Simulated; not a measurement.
# Ge4Fe4, r2SCAN: a self-consistent calculation at fixed positions

Program: an electronic-structure code (development build), plane waves with its own PAW datasets. The cell is a slab in vacuum. It was generated, and needn't be a real material.

## Input

Lengths are in Å, energies in eV and positions fractional. Keys for the starting density, mixing and convergence are left out.

```yaml
crystal:
  lattice:
    - [4.500742, 0.0, 0.0]
    - [-0.1549, -4.598705, 0.0]
    - [0.0, 0.0, 13.292945]
  atoms:
    - { symbol: Ge, position: [0.862377, 0.848092, 0.129642] }
    - { symbol: Ge, position: [0.160663, 0.635877, 0.286658] }
    - { symbol: Ge, position: [0.65723, 0.317088, 0.2228] }
    - { symbol: Ge, position: [0.359579, 0.164994, 0.050176] }
    - { symbol: Fe, position: [0.114104, 0.096788, 0.212913] }
    - { symbol: Fe, position: [0.837192, 0.337633, 0.042685] }
    - { symbol: Fe, position: [0.391947, 0.628049, 0.125759] }
    - { symbol: Fe, position: [0.622984, 0.878156, 0.296595] }
kpoints:
  mp_grid: { grid: [4, 4, 1], shift: [0.0, 0.5, 0.0] }
magnetization:
  spin_polarized: false
scf:
  occupations: { method: fermi_dirac }
  lower_state_search: "off"
hamiltonian:
  pseudopotentials: { kind: paw }
  xc: r2scan
basis:
  ecutwfc: 500
```

## Result

- Free energy: -35146.2826 eV per cell, -4393.2853 eV per atom (its zero depends on the PAW datasets)
- Energy extrapolated to zero smearing: -35146.1101 eV per cell
- Valence electrons: 120
- k-points at the start of the run: 8
- Spin: not polarised

Electrons near each atom are the smooth valence density's integral over a sphere (radii in Å: Ge 1.40, Fe 1.40). The spheres may overlap, only waves up to 11 Å⁻¹ are summed, and the values aren't ionic charges.

| Atom | Electrons |
|---|---|
| Ge 1 | 13.93 |
| Ge 2 | 13.19 |
| Ge 3 | 13.45 |
| Ge 4 | 13.22 |
| Fe 5 | 16.58 |
| Fe 6 | 15.73 |
| Fe 7 | 16.11 |
| Fe 8 | 15.80 |

Long-wave Fourier components of the smooth valence density, as its integral over the cell times exp(-iG·r), in electrons:

| h k l | d, Å | Re | Im |
|---|---|---|---|
| 0 0 1 | 13.293 | 46.9 | -86.5 |
| 0 0 2 | 6.646 | -27.0 | -39.8 |
| 0 1 0 | 4.599 | 4.75 | -2.50 |
| 1 0 0 | 4.498 | -3.07 | 3.15 |
| 0 0 3 | 4.431 | 0.84 | 2.01 |
| 0 1 1 | 4.346 | 4.59 | -21.6 |
| 0 1 -1 | 4.346 | -9.63 | -9.11 |
| 1 0 1 | 4.261 | 1.09 | 3.82 |
| 1 0 -1 | 4.261 | -0.83 | -0.23 |
| 0 1 2 | 3.782 | -16.4 | -14.9 |
| 0 1 -2 | 3.782 | -0.03 | -17.9 |
| 1 0 2 | 3.725 | -1.26 | 0.67 |
| 1 0 -2 | 3.725 | -0.15 | 3.14 |
| 0 0 4 | 3.323 | 12.7 | -22.1 |

This state isn't known to be the ground state.
